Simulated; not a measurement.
# BCH5, B3LYP: a self-consistent calculation at fixed positions

Program: an electronic-structure code (development build), plane waves with its own PAW datasets. The system is an isolated atom, molecule or cluster in a periodic box.

## Input

Lengths are in Å, energies in eV and positions fractional. Keys for the starting density, mixing and convergence are left out.

```yaml
crystal:
  lattice:
    - [14.219944, 0.0, 0.0]
    - [0.0, 13.343207, 0.0]
    - [0.0, 0.0, 13.536609]
  atoms:
    - { symbol: B, position: [0.553365276, 0.490648252, 0.50780727] }
    - { symbol: C, position: [0.435227253, 0.483333057, 0.50572257] }
    - { symbol: H, position: [0.589983741, 0.472295654, 0.571130773] }
    - { symbol: H, position: [0.59173996, 0.502152621, 0.429859234] }
    - { symbol: H, position: [0.410972822, 0.564914579, 0.524500124] }
    - { symbol: H, position: [0.40826004, 0.435085421, 0.549382851] }
    - { symbol: H, position: [0.411787489, 0.473152313, 0.428869227] }
kpoints:
  mp_grid: { grid: [1, 1, 1], shift: [0, 0, 0] }
magnetization:
  spin_polarized: false
scf:
  occupations: { method: cold, width: 0.0191 }
hamiltonian:
  pseudopotentials: { kind: paw }
  xc: b3lyp
basis:
  ecutwfc: 420
```

## Result

- Free energy: -488.8346 eV per cell, -69.8335 eV per atom (its zero depends on the PAW datasets)
- Valence electrons: 12
- k-points at the start of the run: 1
- Spin: not polarised

Electrons near each atom are the smooth valence density's integral over a sphere (radii in Å: B 1.15, C 1.06, H 0.66). The spheres may overlap, only waves up to 11 Å⁻¹ are summed, and the values aren't ionic charges.

| Atom | Electrons |
|---|---|
| B 1 | 3.29 |
| C 2 | 4.56 |
| H 3 | 0.95 |
| H 4 | 0.80 |
| H 5 | 0.78 |
| H 6 | 1.07 |
| H 7 | 0.87 |

Long-wave Fourier components of the smooth valence density, as its integral over the cell times exp(-iG·r), in electrons:

| h k l | d, Å | Re | Im |
|---|---|---|---|
| 1 0 0 | 14.220 | -10.4 | -1.09 |
| 0 0 1 | 13.537 | -11.3 | 0.29 |
| 0 1 0 | 13.343 | -11.5 | -0.91 |
| 1 0 1 | 9.805 | 9.89 | 0.84 |
| 1 0 -1 | 9.805 | 9.81 | 1.37 |
| 1 1 0 | 9.730 | 9.88 | 1.78 |
| 1 -1 0 | 9.730 | 10.1 | 0.19 |
| 0 1 1 | 9.503 | 10.9 | 0.59 |
| 0 1 -1 | 9.503 | 10.7 | 1.10 |
| 1 1 1 | 7.901 | -9.44 | -1.46 |
| 1 1 -1 | 7.901 | -9.22 | -2.02 |
| 1 -1 1 | 7.901 | -9.47 | -0.08 |
| 1 -1 -1 | 7.901 | -9.59 | -0.44 |
| 2 0 0 | 7.110 | 6.44 | 1.84 |

This state isn't known to be the ground state.
